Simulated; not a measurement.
# Zn2RuCuS4, a composed functional: a self-consistent calculation at fixed positions

Program: an electronic-structure code (development build), plane waves with its own PAW datasets. The cell is a known structure type with other elements put in, at an estimated volume. It was generated, and needn't be a real material.

## Input

Lengths are in Å, energies in eV and positions fractional. Keys for the starting density, mixing and convergence are left out.

```yaml
crystal:
  lattice:
    - [0.0, 5.273914, 0.0]
    - [5.273914, 0.0, 0.0]
    - [2.636957, 2.636957, -5.206104]
  atoms:
    - { symbol: Zn, position: [0.75, 0.25, 0.5] }
    - { symbol: Zn, position: [0.25, 0.75, 0.5] }
    - { symbol: Ru, position: [0.0, 0.0, 0.0] }
    - { symbol: Cu, position: [0.5, 0.5, 0.0] }
    - { symbol: S, position: [0.62745, 0.62745, 0.25288] }
    - { symbol: S, position: [0.37255, 0.88033, 0.74712] }
    - { symbol: S, position: [0.11967, 0.11967, 0.25288] }
    - { symbol: S, position: [0.88033, 0.37255, 0.74712] }
kpoints:
  mp_grid: { grid: [2, 2, 2], shift: [0, 0, 0] }
magnetization:
  spin_polarized: false
scf:
  occupations: { method: fermi_dirac, width: 0.0249 }
hamiltonian:
  pseudopotentials: { kind: paw }
  xc:
    exchange: pbe
    correlation: pbe
    exx: { coeff: 0.462, omega: 0.257 }
basis:
  ecutwfc: 420
```

## Result

The hybrid ran on the mesh above. Its free energy and density were then corrected to a 4×4×4 mesh, by adding the change that a PBE run showed between the two meshes.

- Free energy: -22759.3653 eV per cell, -2844.9207 eV per atom (its zero depends on the PAW datasets)
- Valence electrons: 83
- k-points at the start of the run: 4
- Spin: not polarised

Electrons near each atom are the smooth valence density's integral over a sphere (radii in Å: Zn 1.40, Ru 1.40, Cu 1.40, S 1.32). The spheres may overlap, only waves up to 11 Å⁻¹ are summed, and the values aren't ionic charges.

| Atom | Electrons |
|---|---|
| Zn 1 | 11.74 |
| Zn 2 | 11.74 |
| Ru 3 | 15.49 |
| Cu 4 | 18.84 |
| S 5 | 5.60 |
| S 6 | 5.60 |
| S 7 | 5.60 |
| S 8 | 5.60 |

Long-wave Fourier components of the smooth valence density, as its integral over the cell times exp(-iG·r), in electrons:

| h k l | d, Å | Re | Im |
|---|---|---|---|
| 0 0 1 | 5.206 | 9.37 | 0.00 |
| 0 1 0 | 4.705 | -3.87 | 0.00 |
| 0 1 1 | 4.705 | -3.87 | 0.00 |
| 1 0 0 | 4.705 | -3.87 | 0.00 |
| 1 0 1 | 4.705 | -3.87 | 0.00 |
| 1 1 1 | 3.729 | 8.55 | 0.00 |
| 1 -1 0 | 3.729 | 8.55 | 0.00 |
| 1 1 0 | 3.032 | 41.4 | -10.8 |
| 1 1 2 | 3.032 | 41.4 | 10.8 |
| 1 -1 1 | 3.032 | 41.4 | -10.8 |
| 1 -1 -1 | 3.032 | 41.4 | 10.8 |
| 0 1 2 | 2.899 | -5.35 | 0.00 |
| 0 1 -1 | 2.899 | -5.35 | 0.00 |
| 1 0 2 | 2.899 | -5.35 | 0.00 |

This state isn't known to be the ground state.
